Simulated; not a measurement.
# Ag3Fe3Te6, PBE: a self-consistent calculation at fixed positions

Program: an electronic-structure code (development build), plane waves with its own PAW datasets. The cell is disordered. It was generated, and needn't be a real material.

## Input

Lengths are in Å, energies in eV and positions fractional. Keys for the starting density, mixing and convergence are left out.

```yaml
crystal:
  lattice:
    - [6.649565, 0.859341, 0.455985]
    - [-1.213045, 7.147381, 0.972108]
    - [0.014263, -0.188498, 6.437594]
  atoms:
    - { symbol: Ag, position: [0.760424, 0.379325, 0.705721] }
    - { symbol: Fe, position: [0.951161, 0.979007, 0.425044] }
    - { symbol: Fe, position: [0.470597, 0.1509, 0.175673] }
    - { symbol: Fe, position: [0.975968, 0.514112, 0.293591] }
    - { symbol: Te, position: [0.447457, 0.772254, 0.413638] }
    - { symbol: Te, position: [0.089871, 0.665712, 0.701455] }
    - { symbol: Te, position: [0.102682, 0.266387, 0.972843] }
    - { symbol: Te, position: [0.75733, 0.807795, 0.064229] }
    - { symbol: Te, position: [0.190817, 0.866504, 0.062279] }
    - { symbol: Te, position: [0.434627, 0.549644, 0.959781] }
    - { symbol: Ag, position: [0.519057, 0.019058, 0.746298] }
    - { symbol: Ag, position: [0.341411, 0.367089, 0.529916] }
kpoints:
  mp_grid: { grid: [3, 3, 3], shift: [0.5, 0.0, 0.5] }
magnetization:
  spin_polarized: false
scf:
  occupations: { method: fermi_dirac }
  lower_state_search: "off"
hamiltonian:
  pseudopotentials: { kind: paw }
  xc: pbe
basis:
  ecutwfc: 420
```

## Result

- Free energy: -78079.9789 eV per cell, -6506.6649 eV per atom (its zero depends on the PAW datasets)
- Energy extrapolated to zero smearing: -78079.5427 eV per cell
- Valence electrons: 201
- k-points at the start of the run: 14
- Spin: not polarised

Electrons near each atom are the smooth valence density's integral over a sphere (radii in Å: Ag 1.40, Fe 1.40, Te 1.40). The spheres may overlap, only waves up to 11 Å⁻¹ are summed, and the values aren't ionic charges.

| Atom | Electrons |
|---|---|
| Ag 1 | 17.89 |
| Fe 2 | 14.92 |
| Fe 3 | 15.01 |
| Fe 4 | 14.99 |
| Te 5 | 14.01 |
| Te 6 | 14.06 |
| Te 7 | 13.99 |
| Te 8 | 14.04 |
| Te 9 | 14.08 |
| Te 10 | 14.05 |
| Ag 11 | 17.91 |
| Ag 12 | 17.89 |

Long-wave Fourier components of the smooth valence density, as its integral over the cell times exp(-iG·r), in electrons:

| h k l | d, Å | Re | Im |
|---|---|---|---|
| 0 1 0 | 7.270 | -4.18 | 4.63 |
| 1 0 0 | 6.701 | -8.66 | -16.4 |
| 0 0 1 | 6.390 | 4.21 | 4.17 |
| 0 1 1 | 5.074 | 20.4 | -8.21 |
| 1 -1 0 | 5.021 | -12.3 | -4.44 |
| 1 1 0 | 4.838 | -13.8 | 14.3 |
| 1 0 1 | 4.795 | -8.23 | -13.1 |
| 0 1 -1 | 4.565 | -4.05 | 16.8 |
| 1 0 -1 | 4.471 | 3.23 | 7.58 |
| 1 1 1 | 4.104 | -9.05 | -1.93 |
| 1 -1 -1 | 3.989 | 4.34 | 15.3 |
| 1 -1 1 | 3.909 | 6.21 | -19.7 |
| 1 1 -1 | 3.650 | -7.33 | -21.8 |
| 0 2 0 | 3.635 | 6.82 | 21.5 |

This state isn't known to be the ground state.
